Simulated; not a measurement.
# S11Cu9YNa, PBE: a self-consistent calculation at fixed positions

Program: an electronic-structure code (development build), plane waves with its own PAW datasets. The cell is a stack of two films. It was generated, and needn't be a real material.

## Input

Lengths are in Å, energies in eV and positions fractional. Keys for the starting density, mixing and convergence are left out.

```yaml
crystal:
  lattice:
    - [3.434249, 0.000866, 0.010461]
    - [0.001894, 7.473247, 0.010267]
    - [0.043456, 0.019501, 14.248296]
  atoms:
    - { symbol: S, position: [0.415178, 0.572301, 0.11328] }
    - { symbol: S, position: [0.378283, 0.387472, 0.353714] }
    - { symbol: S, position: [0.40072, 0.20966, 0.593893] }
    - { symbol: S, position: [0.425747, 0.35705, 0.173828] }
    - { symbol: S, position: [0.394573, 0.174788, 0.412641] }
    - { symbol: S, position: [0.39365, 0.01422, 0.655842] }
    - { symbol: S, position: [0.37763, 0.773122, 0.060159] }
    - { symbol: S, position: [0.349977, 0.596281, 0.29992] }
    - { symbol: S, position: [0.350252, 0.407789, 0.536753] }
    - { symbol: Cu, position: [0.900636, 0.074193, 0.123017] }
    - { symbol: Cu, position: [0.909998, 0.912098, 0.354726] }
    - { symbol: Cu, position: [0.886357, 0.709354, 0.591682] }
    - { symbol: Cu, position: [0.91818, 0.697841, 0.178557] }
    - { symbol: Cu, position: [0.906098, 0.503927, 0.418236] }
    - { symbol: Cu, position: [0.886427, 0.347938, 0.653466] }
    - { symbol: Cu, position: [0.884544, 0.44511, 0.062499] }
    - { symbol: Cu, position: [0.866913, 0.2702, 0.296047] }
    - { symbol: Cu, position: [0.844506, 0.081864, 0.533253] }
    - { symbol: "Y", position: [0.843849, 0.106533, 0.870094] }
    - { symbol: Na, position: [0.85524, 0.59393, 0.882224] }
    - { symbol: S, position: [0.362181, 0.347713, 0.863675] }
    - { symbol: S, position: [0.356421, 0.886646, 0.876949] }
kpoints:
  mp_grid: { grid: [5, 3, 2], shift: [0.0, 0.0, 0.0] }
magnetization:
  spin_polarized: false
scf:
  occupations: { method: fermi_dirac }
  lower_state_search: "off"
hamiltonian:
  pseudopotentials: { kind: paw }
  xc: pbe
basis:
  ecutwfc: 420
```

## Result

- Free energy: -74856.5328 eV per cell, -3402.5697 eV per atom (its zero depends on the PAW datasets)
- Energy extrapolated to zero smearing: -74856.3940 eV per cell
- Valence electrons: 257
- k-points at the start of the run: 16
- Spin: not polarised

Electrons near each atom are the smooth valence density's integral over a sphere (radii in Å: S 1.32, Cu 1.40, Y 1.40, Na 1.40). The spheres may overlap, only waves up to 11 Å⁻¹ are summed, and the values aren't ionic charges.

| Atom | Electrons |
|---|---|
| S 1 | 7.49 |
| S 2 | 7.52 |
| S 3 | 7.67 |
| S 4 | 6.00 |
| S 5 | 6.07 |
| S 6 | 6.00 |
| S 7 | 6.08 |
| S 8 | 6.13 |
| S 9 | 6.26 |
| Cu 10 | 18.01 |
| Cu 11 | 18.03 |
| Cu 12 | 18.00 |
| Cu 13 | 19.04 |
| Cu 14 | 19.17 |
| Cu 15 | 18.85 |
| Cu 16 | 19.16 |
| Cu 17 | 19.26 |
| Cu 18 | 19.14 |
| Y 19 | 9.29 |
| Na 20 | 8.46 |
| S 21 | 5.48 |
| S 22 | 5.60 |

Long-wave Fourier components of the smooth valence density, as its integral over the cell times exp(-iG·r), in electrons:

| h k l | d, Å | Re | Im |
|---|---|---|---|
| 0 0 1 | 14.248 | -28.7 | -42.3 |
| 0 1 0 | 7.473 | -20.3 | -23.4 |
| 0 0 2 | 7.124 | 11.6 | -26.6 |
| 0 1 1 | 6.626 | -1.35 | 20.6 |
| 0 1 -1 | 6.611 | -12.3 | 5.01 |
| 0 1 2 | 5.164 | 0.83 | 7.11 |
| 0 1 -2 | 5.149 | -4.50 | -3.51 |
| 0 0 3 | 4.749 | -1.06 | 8.36 |
| 0 1 3 | 4.013 | -18.4 | -2.77 |
| 0 1 -3 | 4.003 | -11.8 | -27.7 |
| 0 2 0 | 3.737 | 8.86 | -7.43 |
| 0 2 1 | 3.617 | 6.73 | -10.9 |
| 0 2 -1 | 3.612 | 6.41 | -0.84 |
| 0 0 4 | 3.562 | -76.2 | -28.5 |

This state isn't known to be the ground state.
